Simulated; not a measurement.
# SrN8Ge6, r2SCAN: a self-consistent calculation at fixed positions

Program: an electronic-structure code (development build), plane waves with its own PAW datasets. The cell is disordered. It was generated, and needn't be a real material.

## Input

Lengths are in Å, energies in eV and positions fractional. Keys for the starting density, mixing and convergence are left out.

```yaml
crystal:
  lattice:
    - [5.928423, -0.069787, -0.557179]
    - [-0.737752, 6.207972, -0.82668]
    - [-0.159957, 0.717922, 5.001891]
  atoms:
    - { symbol: Sr, position: [0.748369, 0.06099, 0.973429] }
    - { symbol: "N", position: [0.962241, 0.088245, 0.530704] }
    - { symbol: "N", position: [0.871247, 0.367188, 0.593005] }
    - { symbol: "N", position: [0.172649, 0.969279, 0.157311] }
    - { symbol: "N", position: [0.565345, 0.6595, 0.838269] }
    - { symbol: "N", position: [0.649347, 0.947003, 0.46085] }
    - { symbol: "N", position: [0.350852, 0.810807, 0.972784] }
    - { symbol: Ge, position: [0.574226, 0.392675, 0.293527] }
    - { symbol: Ge, position: [0.887135, 0.534977, 0.977325] }
    - { symbol: Ge, position: [0.148192, 0.3219, 0.283232] }
    - { symbol: Ge, position: [0.209724, 0.545359, 0.7] }
    - { symbol: Ge, position: [0.324947, 0.036636, 0.571392] }
    - { symbol: Ge, position: [0.927022, 0.753559, 0.395201] }
    - { symbol: "N", position: [0.055297, 0.827691, 0.811778] }
    - { symbol: "N", position: [0.480163, 0.680634, 0.468572] }
kpoints:
  mp_grid: { grid: [3, 3, 4], shift: [0.5, 0.5, 0.0] }
magnetization:
  spin_polarized: false
scf:
  occupations: { method: methfessel_paxton, width: 0.0177 }
  lower_state_search: "off"
hamiltonian:
  pseudopotentials: { kind: paw }
  xc: r2scan
basis:
  ecutwfc: 500
```

## Result

- Free energy: -32427.8424 eV per cell, -2161.8562 eV per atom (its zero depends on the PAW datasets)
- Energy extrapolated to zero smearing: -32427.8424 eV per cell
- Valence electrons: 134
- k-points at the start of the run: 19
- Spin: not polarised

Electrons near each atom are the smooth valence density's integral over a sphere (radii in Å: Sr 1.40, N 1.02, Ge 1.40). The spheres may overlap, only waves up to 11 Å⁻¹ are summed, and the values aren't ionic charges.

| Atom | Electrons |
|---|---|
| Sr 1 | 8.19 |
| N 2 | 4.65 |
| N 3 | 4.67 |
| N 4 | 4.61 |
| N 5 | 4.63 |
| N 6 | 4.62 |
| N 7 | 4.55 |
| Ge 8 | 12.89 |
| Ge 9 | 13.23 |
| Ge 10 | 13.16 |
| Ge 11 | 13.26 |
| Ge 12 | 12.95 |
| Ge 13 | 13.10 |
| N 14 | 4.68 |
| N 15 | 4.58 |

Long-wave Fourier components of the smooth valence density, as its integral over the cell times exp(-iG·r), in electrons:

| h k l | d, Å | Re | Im |
|---|---|---|---|
| 0 1 0 | 6.264 | -10.6 | 6.49 |
| 1 0 0 | 5.869 | 14.1 | -5.92 |
| 0 0 1 | 5.016 | -16.3 | -5.02 |
| 1 -1 0 | 4.551 | -2.66 | -8.40 |
| 1 0 -1 | 4.072 | -4.19 | 10.8 |
| 1 1 0 | 4.056 | -8.10 | -0.56 |
| 0 1 -1 | 3.917 | 6.02 | 1.15 |
| 0 1 1 | 3.914 | -22.4 | 5.83 |
| 1 0 1 | 3.597 | 10.9 | 11.2 |
| 1 -1 -1 | 3.545 | -0.80 | 19.2 |
| 1 1 -1 | 3.297 | 2.97 | -5.85 |
| 1 -1 1 | 3.220 | -19.9 | -18.1 |
| 0 2 0 | 3.132 | 15.1 | 3.79 |
| 1 1 1 | 3.028 | 3.57 | -2.49 |

This state isn't known to be the ground state.
